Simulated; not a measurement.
# Bi4Te2CdS9, PBEsol: a self-consistent calculation at fixed positions

Program: an electronic-structure code (development build), plane waves with its own PAW datasets. The cell is a slab in vacuum. It was generated, and needn't be a real material.

## Input

Lengths are in Å, energies in eV and positions fractional. Keys for the starting density, mixing and convergence are left out.

```yaml
crystal:
  lattice:
    - [4.10153, 0.0, 0.0]
    - [-2.015051, 6.771653, 0.0]
    - [0.0, 0.0, 30.4195819]
  atoms:
    - { symbol: Bi, position: [0.778651, 0.522986, 0.29234314] }
    - { symbol: Bi, position: [0.298959, 0.642026, 0.41618616] }
    - { symbol: Bi, position: [0.485271, 0.995057, 0.63803284] }
    - { symbol: Bi, position: [0.751896, 0.539407, 0.57566709] }
    - { symbol: Te, position: [0.204705, 0.425023, 0.69957385] }
    - { symbol: Te, position: [0.057988, 0.121095, 0.51445397] }
    - { symbol: Cd, position: [0.035319, 0.073062, 0.35089545] }
    - { symbol: S, position: [0.643666, 0.366104, 0.37080196] }
    - { symbol: S, position: [0.414401, 0.807616, 0.3368166] }
    - { symbol: S, position: [0.11748, 0.243908, 0.27776592] }
    - { symbol: S, position: [0.922454, 0.908538, 0.43346566] }
    - { symbol: S, position: [0.111337, 0.272579, 0.6085336] }
    - { symbol: S, position: [0.834565, 0.713831, 0.66369406] }
    - { symbol: S, position: [0.43488, 0.822616, 0.54909589] }
    - { symbol: S, position: [0.55102, 0.174288, 0.72223409] }
    - { symbol: S, position: [0.701955, 0.35494, 0.49504814] }
kpoints:
  mp_grid: { grid: [5, 3, 1], shift: [0.0, 0.5, 0.0] }
magnetization:
  spin_polarized: false
scf:
  occupations: { method: fermi_dirac }
hamiltonian:
  pseudopotentials: { kind: paw }
  xc: pbesol
basis:
  ecutwfc: 420
efield:
  axis: 3
  dipole_correction: true
```

## Result

- Free energy: -78921.1122 eV per cell, -4932.5695 eV per atom (its zero depends on the PAW datasets)
- Energy extrapolated to zero smearing: -78921.0014 eV per cell
- Valence electrons: 166
- k-points at the start of the run: 8
- Spin: not polarised

Electrons near each atom are the smooth valence density's integral over a sphere (radii in Å: Bi 1.40, Te 1.40, Cd 1.40, S 1.32). The spheres may overlap, only waves up to 11 Å⁻¹ are summed, and the values aren't ionic charges.

| Atom | Electrons |
|---|---|
| Bi 1 | 12.62 |
| Bi 2 | 12.60 |
| Bi 3 | 12.61 |
| Bi 4 | 12.63 |
| Te 5 | 13.84 |
| Te 6 | 13.86 |
| Cd 7 | 18.63 |
| S 8 | 5.17 |
| S 9 | 5.20 |
| S 10 | 5.17 |
| S 11 | 5.17 |
| S 12 | 5.14 |
| S 13 | 5.12 |
| S 14 | 5.12 |
| S 15 | 5.06 |
| S 16 | 5.17 |

Long-wave Fourier components of the smooth valence density, as its integral over the cell times exp(-iG·r), in electrons:

| h k l | d, Å | Re | Im |
|---|---|---|---|
| 0 0 1 | 30.420 | -106 | -4.52 |
| 0 0 2 | 15.210 | -3.35 | 2.03 |
| 0 0 3 | 10.140 | 48.8 | 5.74 |
| 0 0 4 | 7.605 | -16.2 | -12.2 |
| 0 1 0 | 6.772 | -3.80 | -14.2 |
| 0 1 1 | 6.610 | 0.88 | 1.23 |
| 0 1 -1 | 6.610 | -8.21 | 7.70 |
| 0 1 2 | 6.186 | 7.26 | 14.4 |
| 0 1 -2 | 6.186 | 15.6 | 2.20 |
| 0 0 5 | 6.084 | -19.5 | 14.3 |
| 0 1 3 | 5.631 | 1.37 | -6.06 |
| 0 1 -3 | 5.631 | -3.94 | 1.86 |
| 0 0 6 | 5.070 | 13.9 | -12.8 |
| 0 1 4 | 5.057 | -20.2 | -18.9 |

This state isn't known to be the ground state.
